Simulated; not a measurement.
# Si4Bi4, r2SCAN: a self-consistent calculation at fixed positions

Program: an electronic-structure code (development build), plane waves with its own PAW datasets. The cell is a known structure type with other elements put in, at an estimated volume, with no exact symmetry. It was generated, and needn't be a real material.

## Input

Lengths are in Å, energies in eV and positions fractional. Keys for the starting density, mixing and convergence are left out.

```yaml
crystal:
  lattice:
    - [8.30256376, -0.01730223, 0.060868]
    - [-0.00839069, 3.94846113, 0.00698547]
    - [0.04394144, 0.01039901, 6.01379926]
  atoms:
    - { symbol: Si, position: [0.033992, 0.329397, 0.588409] }
    - { symbol: Si, position: [0.440621, 0.745856, 0.099478] }
    - { symbol: Si, position: [0.506695, 0.269537, 0.857567] }
    - { symbol: Si, position: [0.975862, 0.770948, 0.417028] }
    - { symbol: Bi, position: [0.186264, 0.25506, 0.081449] }
    - { symbol: Bi, position: [0.321437, 0.79377, 0.634305] }
    - { symbol: Bi, position: [0.694581, 0.295905, 0.357332] }
    - { symbol: Bi, position: [0.810393, 0.788492, 0.875792] }
kpoints:
  mp_grid: { grid: [2, 5, 3], shift: [0.0, 0.5, 0.0] }
magnetization:
  spin_polarized: false
scf:
  occupations: { method: fermi_dirac }
  lower_state_search: "off"
hamiltonian:
  pseudopotentials: { kind: paw }
  xc: r2scan
basis:
  ecutwfc: 500
```

## Result

- Free energy: -52194.7977 eV per cell, -6524.3497 eV per atom (its zero depends on the PAW datasets)
- Energy extrapolated to zero smearing: -52194.7238 eV per cell
- Valence electrons: 76
- k-points at the start of the run: 16
- Spin: not polarised

Electrons near each atom are the smooth valence density's integral over a sphere (radii in Å: Si 1.40, Bi 1.40). The spheres may overlap, only waves up to 11 Å⁻¹ are summed, and the values aren't ionic charges.

| Atom | Electrons |
|---|---|
| Si 1 | 3.44 |
| Si 2 | 3.21 |
| Si 3 | 3.24 |
| Si 4 | 3.43 |
| Bi 5 | 12.78 |
| Bi 6 | 12.81 |
| Bi 7 | 12.71 |
| Bi 8 | 12.71 |

Long-wave Fourier components of the smooth valence density, as its integral over the cell times exp(-iG·r), in electrons:

| h k l | d, Å | Re | Im |
|---|---|---|---|
| 1 0 0 | 8.302 | -0.07 | -0.65 |
| 0 0 1 | 6.013 | 2.84 | 2.90 |
| 1 0 1 | 4.904 | 8.38 | -2.42 |
| 1 0 -1 | 4.836 | 1.76 | -1.62 |
| 2 0 0 | 4.151 | -21.8 | 2.12 |
| 0 1 0 | 3.948 | 0.98 | -0.02 |
| 1 -1 0 | 3.572 | 0.56 | -1.42 |
| 1 1 0 | 3.560 | -0.19 | -3.04 |
| 2 0 1 | 3.440 | -18.7 | -1.23 |
| 2 0 -1 | 3.393 | 13.2 | -1.60 |
| 0 1 1 | 3.306 | -18.3 | 2.88 |
| 0 1 -1 | 3.295 | 21.2 | -6.60 |
| 1 1 1 | 3.076 | -19.9 | 0.43 |
| 1 -1 1 | 3.075 | 19.3 | 5.56 |

This state isn't known to be the ground state.
